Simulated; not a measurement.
# Ag, a composed functional: a self-consistent calculation at fixed positions

Program: an electronic-structure code (development build), plane waves with its own PAW datasets. The system is an isolated atom, molecule or cluster in a periodic box.

## Input

Lengths are in Å, energies in eV and positions fractional. Keys for the starting density, mixing and convergence are left out.

```yaml
crystal:
  lattice:
    - [9.903579, 0.0, 0.0]
    - [0.0, 9.63346, 0.0]
    - [0.0, 0.0, 9.731881]
  atoms:
    - { symbol: Ag, position: [0.788951, 0.404379, 0.058127] }
kpoints:
  mp_grid: { grid: [1, 1, 1], shift: [0.0, 0.0, 0.0] }
magnetization:
  spin_polarized: false
scf:
  occupations: { method: methfessel_paxton, width: 0.0432 }
  lower_state_search: "off"
hamiltonian:
  pseudopotentials: { kind: paw }
  xc: { exchange: r2scan, correlation: pbe }
basis:
  ecutwfc: 500
```

## Result

- Free energy: -7600.1150 eV per cell, -7600.1150 eV per atom (its zero depends on the PAW datasets)
- Energy extrapolated to zero smearing: -7600.1120 eV per cell
- Valence electrons: 19
- k-points at the start of the run: 1
- Spin: not polarised

Electrons near each atom are the smooth valence density's integral over a sphere (radii in Å: Ag 1.40). The spheres may overlap, only waves up to 11 Å⁻¹ are summed, and the values aren't ionic charges.

| Atom | Electrons |
|---|---|
| Ag 1 | 17.82 |

Long-wave Fourier components of the smooth valence density, as its integral over the cell times exp(-iG·r), in electrons:

| h k l | d, Å | Re | Im |
|---|---|---|---|
| 1 0 0 | 9.904 | 4.41 | 17.7 |
| 0 0 1 | 9.732 | 17.0 | -6.49 |
| 0 1 0 | 9.633 | -15.0 | -10.3 |
| 1 0 1 | 6.941 | 9.98 | 14.3 |
| 1 0 -1 | 6.941 | -2.09 | 17.3 |
| 1 1 0 | 6.905 | 6.07 | -16.3 |
| 1 -1 0 | 6.905 | -13.0 | -11.6 |
| 0 1 1 | 6.846 | -16.9 | -4.06 |
| 0 1 -1 | 6.846 | -9.88 | -14.3 |
| 1 1 1 | 5.632 | -0.15 | -16.7 |
| 1 1 -1 | 5.632 | 11.0 | -12.5 |
| 1 -1 1 | 5.632 | -15.6 | -5.89 |
| 1 -1 -1 | 5.632 | -7.73 | -14.8 |
| 2 0 0 | 4.952 | -14.3 | 7.59 |

This state isn't known to be the ground state.
